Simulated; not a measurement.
# Ni4As4, r2SCAN: a self-consistent calculation at fixed positions

Program: an electronic-structure code (development build), plane waves with its own PAW datasets. The cell is a known structure type with other elements put in, at an estimated volume. It was generated, and needn't be a real material.

## Input

Lengths are in Å, energies in eV and positions fractional. Keys for the starting density, mixing and convergence are left out.

```yaml
crystal:
  lattice:
    - [5.989593, 0.0, 0.0]
    - [0.0, 5.546377, 0.0]
    - [0.0, 0.0, 3.533355]
  atoms:
    - { symbol: Ni, position: [0.19, 0.005, 0.25] }
    - { symbol: Ni, position: [0.81, 0.995, 0.75] }
    - { symbol: Ni, position: [0.69, 0.495, 0.75] }
    - { symbol: Ni, position: [0.31, 0.505, 0.25] }
    - { symbol: As, position: [0.583, 0.188, 0.25] }
    - { symbol: As, position: [0.417, 0.812, 0.75] }
    - { symbol: As, position: [0.083, 0.312, 0.75] }
    - { symbol: As, position: [0.917, 0.688, 0.25] }
kpoints:
  mp_grid: { grid: [3, 3, 5], shift: [0.5, 0.5, 0.0] }
magnetization:
  spin_polarized: false
scf:
  occupations: { method: fermi_dirac }
  lower_state_search: "off"
hamiltonian:
  pseudopotentials: { kind: paw }
  xc: r2scan
basis:
  ecutwfc: 500
```

## Result

- Free energy: -42841.0137 eV per cell, -5355.1267 eV per atom (its zero depends on the PAW datasets)
- Energy extrapolated to zero smearing: -42840.9342 eV per cell
- Valence electrons: 132
- k-points at the start of the run: 12
- Spin: not polarised

Electrons near each atom are the smooth valence density's integral over a sphere (radii in Å: Ni 1.38, As 1.40). The spheres may overlap, only waves up to 11 Å⁻¹ are summed, and the values aren't ionic charges.

| Atom | Electrons |
|---|---|
| Ni 1 | 17.73 |
| Ni 2 | 17.73 |
| Ni 3 | 17.73 |
| Ni 4 | 17.73 |
| As 5 | 14.18 |
| As 6 | 14.18 |
| As 7 | 14.18 |
| As 8 | 14.18 |

Long-wave Fourier components of the smooth valence density, as the integral over the cell of the density times exp(-iG·r), in electrons:

| h k l | d, Å | Re | Im |
|---|---|---|---|
| 1 1 0 | 4.070 | 7.01 | 0.00 |
| 1 -1 0 | 4.070 | 7.01 | 0.00 |
| 1 0 1 | 3.043 | -30.9 | 0.00 |
| 1 0 -1 | 3.043 | 30.9 | 0.00 |
| 2 0 0 | 2.995 | -19.6 | 0.00 |
| 0 2 0 | 2.773 | 25.3 | 0.00 |
| 1 1 1 | 2.668 | 29.0 | 0.00 |
| 1 1 -1 | 2.668 | -29.0 | 0.00 |
| 1 -1 1 | 2.668 | -29.0 | 0.00 |
| 1 -1 -1 | 2.668 | 29.0 | 0.00 |
| 2 1 0 | 2.635 | -30.3 | 0.00 |
| 2 -1 0 | 2.635 | 30.3 | 0.00 |
| 1 2 0 | 2.517 | 9.55 | 0.00 |
| 1 -2 0 | 2.517 | -9.55 | 0.00 |

This state isn't known to be the ground state. Spin polarisation was switched off, and a magnetic state may lie much lower.
